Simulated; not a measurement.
# CeZn2MgC, r2SCAN: a self-consistent calculation at fixed positions

Program: an electronic-structure code (development build), plane waves with its own PAW datasets. The cell is a crystal's, with a point defect. It was generated, and needn't be a real material.

## Input

Lengths are in Å, energies in eV and positions fractional. Keys for the starting density, mixing and convergence are left out.

```yaml
crystal:
  lattice:
    - [0.139712, 3.59359, 3.598081]
    - [3.900228, -0.071996, 3.809789]
    - [3.740549, 3.645619, 0.087683]
  atoms:
    - { symbol: Ce, position: [0.98382, 0.026796, 0.013928] }
    - { symbol: Zn, position: [0.256394, 0.313824, 0.197581] }
    - { symbol: Zn, position: [0.751144, 0.736498, 0.720119] }
    - { symbol: Mg, position: [0.481865, 0.513002, 0.492685] }
    - { symbol: C, position: [0.086802, 0.494202, 0.962283] }
kpoints:
  mp_grid: { grid: [5, 4, 4], shift: [0.0, 0.5, 0.5] }
magnetization:
  spin_polarized: false
scf:
  occupations: { method: fermi_dirac }
  lower_state_search: standard
hamiltonian:
  pseudopotentials: { kind: paw }
  xc: r2scan
basis:
  ecutwfc: 500
```

## Result

- Free energy: -15415.4617 eV per cell, -3083.0923 eV per atom (its zero depends on the PAW datasets)
- Energy extrapolated to zero smearing: -15415.3613 eV per cell
- Valence electrons: 50
- k-points at the start of the run: 40
- Spin: not polarised

Electrons near each atom are the smooth valence density's integral over a sphere (radii in Å: Ce 1.40, Zn 1.40, Mg 1.40, C 1.06). The spheres may overlap, only waves up to 11 Å⁻¹ are summed, and the values aren't ionic charges.

| Atom | Electrons |
|---|---|
| Ce 1 | 9.28 |
| Zn 2 | 12.32 |
| Zn 3 | 11.27 |
| Mg 4 | 8.87 |
| C 5 | 4.18 |

Long-wave Fourier components of the smooth valence density, as its integral over the cell times exp(-iG·r), in electrons:

| h k l | d, Å | Re | Im |
|---|---|---|---|
| 0 1 0 | 4.427 | -8.87 | 0.10 |
| 1 1 1 | 4.312 | -0.30 | -0.66 |
| 0 0 1 | 4.183 | 3.27 | 0.12 |
| 1 0 0 | 4.102 | 1.17 | -1.85 |
| 0 1 1 | 3.741 | -7.65 | -4.55 |
| 1 0 1 | 3.654 | -1.63 | -3.94 |
| 1 1 0 | 3.650 | -6.66 | 4.55 |
| 1 2 1 | 2.724 | 26.7 | -2.83 |
| 0 1 -1 | 2.627 | 21.6 | -6.71 |
| 1 -1 0 | 2.618 | 23.1 | 5.44 |
| 1 1 2 | 2.610 | 22.3 | 5.11 |
| 2 1 1 | 2.540 | 23.1 | 3.45 |
| 1 0 -1 | 2.513 | 25.4 | -4.55 |
| 0 2 1 | 2.308 | 3.28 | -0.21 |

This state isn't known to be the ground state.
